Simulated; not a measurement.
# Ni6Tl2I6, PBE: a self-consistent calculation at fixed positions

Program: an electronic-structure code (development build), plane waves with its own PAW datasets. The cell is a known structure type with other elements put in, then strained and with its atoms displaced. It was generated, and needn't be a real material.

## Input

Lengths are in Å, energies in eV and positions fractional. Keys for the starting density, mixing and convergence are left out.

```yaml
crystal:
  lattice:
    - [9.846938, -0.027445, 0.008435]
    - [-4.947238, 8.539379, -0.019765]
    - [0.00381, -0.008109, 4.425485]
  atoms:
    - { symbol: Ni, position: [0.178237, 0.166547, 0.254851] }
    - { symbol: Ni, position: [0.006925, 0.162716, 0.753623] }
    - { symbol: Ni, position: [0.821025, 0.997272, 0.251868] }
    - { symbol: Ni, position: [0.817892, 0.854467, 0.659866] }
    - { symbol: Ni, position: [0.981289, 0.849764, 0.237963] }
    - { symbol: Ni, position: [0.171226, 0.991693, 0.758538] }
    - { symbol: Tl, position: [0.652758, 0.346929, 0.279679] }
    - { symbol: Tl, position: [0.332774, 0.672159, 0.77025] }
    - { symbol: I, position: [0.064977, 0.343914, 0.231584] }
    - { symbol: I, position: [0.698837, 0.056851, 0.83889] }
    - { symbol: I, position: [0.649212, 0.675658, 0.210958] }
    - { symbol: I, position: [0.947382, 0.645658, 0.731945] }
    - { symbol: I, position: [0.332687, 0.014496, 0.240099] }
    - { symbol: I, position: [0.378828, 0.341022, 0.717983] }
kpoints:
  mp_grid: { grid: [2, 2, 4], shift: [0.5, 0.5, 0.0] }
magnetization:
  spin_polarized: false
scf:
  occupations: { method: fermi_dirac }
  lower_state_search: "off"
hamiltonian:
  pseudopotentials: { kind: paw }
  xc: pbe
basis:
  ecutwfc: 420
```

## Result

- Free energy: -103002.5891 eV per cell, -7357.3278 eV per atom (its zero depends on the PAW datasets)
- Energy extrapolated to zero smearing: -103002.2237 eV per cell
- Valence electrons: 236
- k-points at the start of the run: 8
- Spin: not polarised

Electrons near each atom are the smooth valence density's integral over a sphere (radii in Å: Ni 1.38, Tl 1.40, I 1.40). The spheres may overlap, only waves up to 11 Å⁻¹ are summed, and the values aren't ionic charges.

| Atom | Electrons |
|---|---|
| Ni 1 | 17.46 |
| Ni 2 | 17.34 |
| Ni 3 | 17.56 |
| Ni 4 | 17.47 |
| Ni 5 | 17.32 |
| Ni 6 | 17.29 |
| Tl 7 | 11.18 |
| Tl 8 | 11.11 |
| I 9 | 15.13 |
| I 10 | 15.13 |
| I 11 | 15.10 |
| I 12 | 15.04 |
| I 13 | 15.14 |
| I 14 | 15.07 |

Long-wave Fourier components of the smooth valence density, as its integral over the cell times exp(-iG·r), in electrons:

| h k l | d, Å | Re | Im |
|---|---|---|---|
| 1 -1 0 | 8.548 | 66.9 | 0.43 |
| 0 1 0 | 8.525 | 57.1 | -6.83 |
| 1 0 0 | 8.507 | 48.1 | 3.26 |
| 1 -2 0 | 4.934 | 2.42 | 0.46 |
| 2 -1 0 | 4.923 | -2.95 | 7.84 |
| 1 1 0 | 4.911 | -5.01 | 5.34 |
| 0 0 1 | 4.426 | 1.05 | -4.13 |
| 2 -2 0 | 4.274 | -17.6 | 0.30 |
| 0 2 0 | 4.263 | 0.33 | -4.20 |
| 2 0 0 | 4.253 | -16.2 | 2.65 |
| 1 -1 1 | 3.935 | -17.6 | -2.25 |
| 0 1 -1 | 3.934 | 13.4 | 1.19 |
| 1 0 -1 | 3.926 | -11.1 | -3.02 |
| 1 0 1 | 3.925 | 3.48 | 0.10 |

This state isn't known to be the ground state.
